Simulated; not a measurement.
# MnNaFe2, a composed functional: a self-consistent calculation at fixed positions

Program: an electronic-structure code (development build), plane waves with its own PAW datasets. The cell is a known structure type with other elements put in, at an estimated volume. It was generated, and needn't be a real material.

## Input

Lengths are in Å, energies in eV and positions fractional. Keys for the starting density, mixing and convergence are left out.

```yaml
crystal:
  lattice:
    - [1.551329, 2.686978, 0.0]
    - [-1.551329, 2.686978, 0.0]
    - [-1.551329, 0.895656, 6.135552]
  atoms:
    - { symbol: Mn, position: [0.0, 0.0, 0.0], spin: 4.5 }
    - { symbol: Na, position: [0.5, 0.0, 0.5] }
    - { symbol: Fe, position: [0.274, 0.452, 0.822], spin: 4.0 }
    - { symbol: Fe, position: [0.726, 0.548, 0.178], spin: 4.0 }
kpoints:
  mp_grid: { grid: [7, 7, 3], shift: [0, 0, 0] }
magnetization:
  spin_polarized: true
scf:
  occupations: { method: fermi_dirac }
hamiltonian:
  pseudopotentials: { kind: paw }
  xc:
    exchange: pbe
    correlation: pbe
    exx: { coeff: 0.384, omega: 0.147 }
basis:
  ecutwfc: 420
```

## Result

- Free energy: -14333.8540 eV per cell, -3583.4635 eV per atom (its zero depends on the PAW datasets)
- Energy extrapolated to zero smearing: -14333.8426 eV per cell
- Valence electrons: 56
- k-points at the start of the run: 44
- Spin: collinear
- Total spin moment of the cell: about 4.3 μB

Electrons near each atom are the smooth valence density's integral over a sphere (radii in Å: Mn 1.40, Na 1.40, Fe 1.40). The spheres may overlap, only waves up to 11 Å⁻¹ are summed, and the values aren't ionic charges. The spin moments are the program's own, from other spheres that don't overlap.

| Atom | Electrons | Spin moment, μB |
|---|---|---|
| Mn 1 | 16.32 | -1.10 |
| Na 2 | 8.65 | 0.00 |
| Fe 3 | 16.38 | 2.69 |
| Fe 4 | 16.38 | 2.69 |

Long-wave Fourier components of the smooth valence density, as its integral over the cell times exp(-iG·r), in electrons:

| h k l | d, Å | Re | Im |
|---|---|---|---|
| 0 0 1 | 6.136 | 18.3 | 0.00 |
| 0 0 2 | 3.068 | 2.97 | 0.00 |
| 0 1 1 | 2.659 | 0.12 | 0.00 |
| 1 1 0 | 2.659 | 0.12 | 0.00 |
| 1 0 0 | 2.659 | 0.12 | 0.00 |
| 0 1 0 | 2.579 | -4.13 | 0.00 |
| 1 0 -1 | 2.579 | -4.14 | 0.00 |
| 1 1 1 | 2.579 | -4.14 | 0.00 |
| 0 1 2 | 2.320 | 30.2 | 0.00 |
| 1 0 1 | 2.320 | 30.2 | 0.00 |
| 1 1 -1 | 2.320 | 30.2 | 0.00 |
| 0 1 -1 | 2.170 | -10.1 | 0.00 |
| 1 1 2 | 2.170 | -10.1 | 0.00 |
| 1 0 -2 | 2.170 | -10.1 | 0.00 |

This state isn't known to be the ground state.
